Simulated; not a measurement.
# Bi2Cl4Cu2S2, r2SCAN: a self-consistent calculation at fixed positions

Program: an electronic-structure code (development build), plane waves with its own PAW datasets. The cell is strained, with displaced atoms. It was generated, and needn't be a real material.

## Input

Lengths are in Å, energies in eV and positions fractional. Keys for the starting density, mixing and convergence are left out.

```yaml
crystal:
  lattice:
    - [4.075746, 0.049105, 0.020422]
    - [1.958778, -6.431594, -0.003357]
    - [-0.044235, -0.018246, -8.650746]
  atoms:
    - { symbol: Bi, position: [0.296158, 0.431161, 0.769144] }
    - { symbol: Bi, position: [0.731924, 0.582735, 0.228238] }
    - { symbol: Cl, position: [0.326659, 0.281928, 0.43523] }
    - { symbol: Cl, position: [0.669154, 0.682732, 0.954031] }
    - { symbol: Cl, position: [0.58839, 0.702456, 0.581062] }
    - { symbol: Cl, position: [0.354959, 0.300572, 0.075976] }
    - { symbol: Cu, position: [0.989841, 0.010332, 0.488351] }
    - { symbol: Cu, position: [0.996717, 0.989193, 0.969974] }
    - { symbol: S, position: [0.970395, 0.102563, 0.73481] }
    - { symbol: S, position: [0.016023, 0.923495, 0.245077] }
kpoints:
  mp_grid: { grid: [5, 3, 2], shift: [0.0, 0.5, 0.0] }
magnetization:
  spin_polarized: false
scf:
  occupations: { method: methfessel_paxton, width: 0.0117 }
  lower_state_search: "off"
hamiltonian:
  pseudopotentials: { kind: paw }
  xc: r2scan
basis:
  ecutwfc: 500
```

## Result

- Free energy: -44236.0208 eV per cell, -4423.6021 eV per atom (its zero depends on the PAW datasets)
- Energy extrapolated to zero smearing: -44236.0208 eV per cell
- Valence electrons: 108
- k-points at the start of the run: 16
- Spin: not polarised

Electrons near each atom are the smooth valence density's integral over a sphere (radii in Å: Bi 1.40, Cl 1.28, Cu 1.40, S 1.32). The spheres may overlap, only waves up to 11 Å⁻¹ are summed, and the values aren't ionic charges.

| Atom | Electrons |
|---|---|
| Bi 1 | 12.46 |
| Bi 2 | 12.54 |
| Cl 3 | 6.19 |
| Cl 4 | 6.29 |
| Cl 5 | 6.18 |
| Cl 6 | 6.21 |
| Cu 7 | 18.52 |
| Cu 8 | 18.41 |
| S 9 | 5.36 |
| S 10 | 5.29 |

Long-wave Fourier components of the smooth valence density, as its integral over the cell times exp(-iG·r), in electrons:

| h k l | d, Å | Re | Im |
|---|---|---|---|
| 0 0 1 | 8.650 | 3.07 | 1.55 |
| 0 1 0 | 6.455 | 14.4 | -0.09 |
| 0 1 1 | 5.183 | 2.09 | 4.14 |
| 0 1 -1 | 5.163 | -10.7 | 2.41 |
| 0 0 2 | 4.325 | 16.6 | 5.14 |
| 1 0 0 | 3.913 | 24.1 | 0.70 |
| 1 1 0 | 3.859 | 23.3 | 0.41 |
| 0 1 2 | 3.600 | 39.3 | 8.01 |
| 0 1 -2 | 3.586 | 33.6 | -8.23 |
| 1 0 -1 | 3.580 | -11.6 | 1.74 |
| 1 0 1 | 3.551 | 11.3 | 1.33 |
| 1 1 -1 | 3.535 | 7.33 | -2.56 |
| 1 1 1 | 3.513 | -10.6 | 7.55 |
| 0 2 0 | 3.227 | 29.5 | -2.37 |

This state isn't known to be the ground state.
